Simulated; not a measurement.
# Pb2Pt2, HSE06: a self-consistent calculation at fixed positions

Program: an electronic-structure code (development build), plane waves with its own PAW datasets. The cell is a known structure type with other elements put in, at an estimated volume. It was generated, and needn't be a real material.

## Input

Lengths are in Å, energies in eV and positions fractional. Keys for the starting density, mixing and convergence are left out.

```yaml
crystal:
  lattice:
    - [3.212633, 0.0, 0.0]
    - [0.0, 4.16675, 0.0]
    - [0.0, 0.0, 7.083067]
  atoms:
    - { symbol: Pb, position: [0.25, 0.75, 0.4527] }
    - { symbol: Pb, position: [0.75, 0.25, 0.5473] }
    - { symbol: Pt, position: [0.25, 0.25, 0.2213] }
    - { symbol: Pt, position: [0.75, 0.75, 0.7787] }
kpoints:
  mp_grid: { grid: [4, 3, 2], shift: [0, 0, 0] }
magnetization:
  spin_polarized: false
scf:
  occupations: { method: gaussian, width: 0.1352 }
hamiltonian:
  pseudopotentials: { kind: paw }
  xc: hse06
basis:
  ecutwfc: 420
```

## Result

The hybrid ran on the mesh above. Its free energy and density were then corrected to a 6×4×3 mesh, by adding the change that a PBE run showed between the two meshes.

- Free energy: -48864.6265 eV per cell, -12216.1566 eV per atom (its zero depends on the PAW datasets)
- Valence electrons: 64
- k-points at the start of the run: 12
- Spin: not polarised

Electrons near each atom are the smooth valence density's integral over a sphere (radii in Å: Pb 1.40, Pt 1.40). The spheres may overlap, only waves up to 11 Å⁻¹ are summed, and the values aren't ionic charges.

| Atom | Electrons |
|---|---|
| Pb 1 | 12.54 |
| Pb 2 | 12.54 |
| Pt 3 | 16.94 |
| Pt 4 | 16.94 |

Long-wave Fourier components of the smooth valence density, as its integral over the cell times exp(-iG·r), in electrons:

| h k l | d, Å | Re | Im |
|---|---|---|---|
| 0 0 1 | 7.083 | -17.5 | 0.00 |
| 0 1 1 | 3.591 | -19.6 | 0.00 |
| 0 1 -1 | 3.591 | 19.6 | 0.00 |
| 0 0 2 | 3.542 | -8.99 | 0.00 |
| 1 0 1 | 2.926 | -25.3 | 0.00 |
| 1 0 -1 | 2.926 | 25.3 | 0.00 |
| 0 1 2 | 2.699 | -13.9 | 0.00 |
| 0 1 -2 | 2.699 | 13.9 | 0.00 |
| 1 1 0 | 2.544 | -5.94 | 0.00 |
| 1 -1 0 | 2.544 | 5.94 | 0.00 |
| 1 1 1 | 2.394 | -13.8 | 0.00 |
| 1 1 -1 | 2.394 | -13.8 | 0.00 |
| 1 -1 1 | 2.394 | 13.8 | 0.00 |
| 1 -1 -1 | 2.394 | 13.8 | 0.00 |

This state isn't known to be the ground state.
